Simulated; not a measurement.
# InAu2Pr, a composed functional: a self-consistent calculation at fixed positions

Program: an electronic-structure code (development build), plane waves with its own PAW datasets. The cell matches entry 1510426 of the Crystallography Open Database, at 0.977 times its volume per atom.

## Input

Lengths are in Å, energies in eV and positions fractional. Keys for the starting density, mixing and convergence are left out.

```yaml
crystal:
  lattice:
    - [0.0, 3.500567, 3.500567]
    - [3.500567, 0.0, 3.500567]
    - [3.500567, 3.500567, 0.0]
  atoms:
    - { symbol: In, position: [0.0, 0.0, 0.0] }
    - { symbol: Au, position: [0.25, 0.25, 0.25] }
    - { symbol: Au, position: [0.75, 0.75, 0.75] }
    - { symbol: Pr, position: [0.5, 0.5, 0.5] }
kpoints:
  mp_grid: { grid: [3, 3, 3], shift: [0, 0, 0] }
magnetization:
  spin_polarized: false
scf:
  occupations: { method: fermi_dirac }
hamiltonian:
  pseudopotentials: { kind: paw }
  xc:
    exchange: pbe
    correlation: pbe
    exx: { coeff: 0.442, omega: 0.318 }
basis:
  ecutwfc: 420
```

## Result

The hybrid ran on the mesh above. Its free energy and density were then corrected to a 5×5×5 mesh, by adding the change that a PBE run showed between the two meshes.

- Free energy: -38855.3015 eV per cell, -9713.8254 eV per atom (its zero depends on the PAW datasets)
- Valence electrons: 64
- k-points at the start of the run: 4
- Spin: not polarised

Electrons near each atom are the smooth valence density's integral over a sphere (radii in Å: In 1.40, Au 1.40, Pr 1.40). The spheres may overlap, only waves up to 11 Å⁻¹ are summed, and the values aren't ionic charges.

| Atom | Electrons |
|---|---|
| In 1 | 11.44 |
| Au 2 | 17.94 |
| Au 3 | 17.94 |
| Pr 4 | 10.41 |

Long-wave Fourier components of the smooth valence density, as the integral over the cell of the density times exp(-iG·r), in electrons:

| h k l | d, Å | Re | Im |
|---|---|---|---|
| 0 0 1 | 4.042 | 1.58 | 0.00 |
| 0 1 0 | 4.042 | 1.58 | 0.00 |
| 1 0 0 | 4.042 | 1.58 | 0.00 |
| 1 1 1 | 4.042 | 1.58 | 0.00 |
| 0 1 1 | 3.501 | -11.3 | 0.00 |
| 1 0 1 | 3.501 | -11.3 | 0.00 |
| 1 1 0 | 3.501 | -11.3 | 0.00 |
| 0 1 -1 | 2.475 | 29.4 | 0.00 |
| 1 0 -1 | 2.475 | 29.4 | 0.00 |
| 1 1 2 | 2.475 | 29.4 | 0.00 |
| 1 2 1 | 2.475 | 29.4 | 0.00 |
| 1 -1 0 | 2.475 | 29.4 | 0.00 |
| 2 1 1 | 2.475 | 29.4 | 0.00 |
| 0 1 2 | 2.111 | 2.35 | 0.00 |

This state isn't known to be the ground state. Spin polarisation was switched off, and a magnetic state may lie much lower.
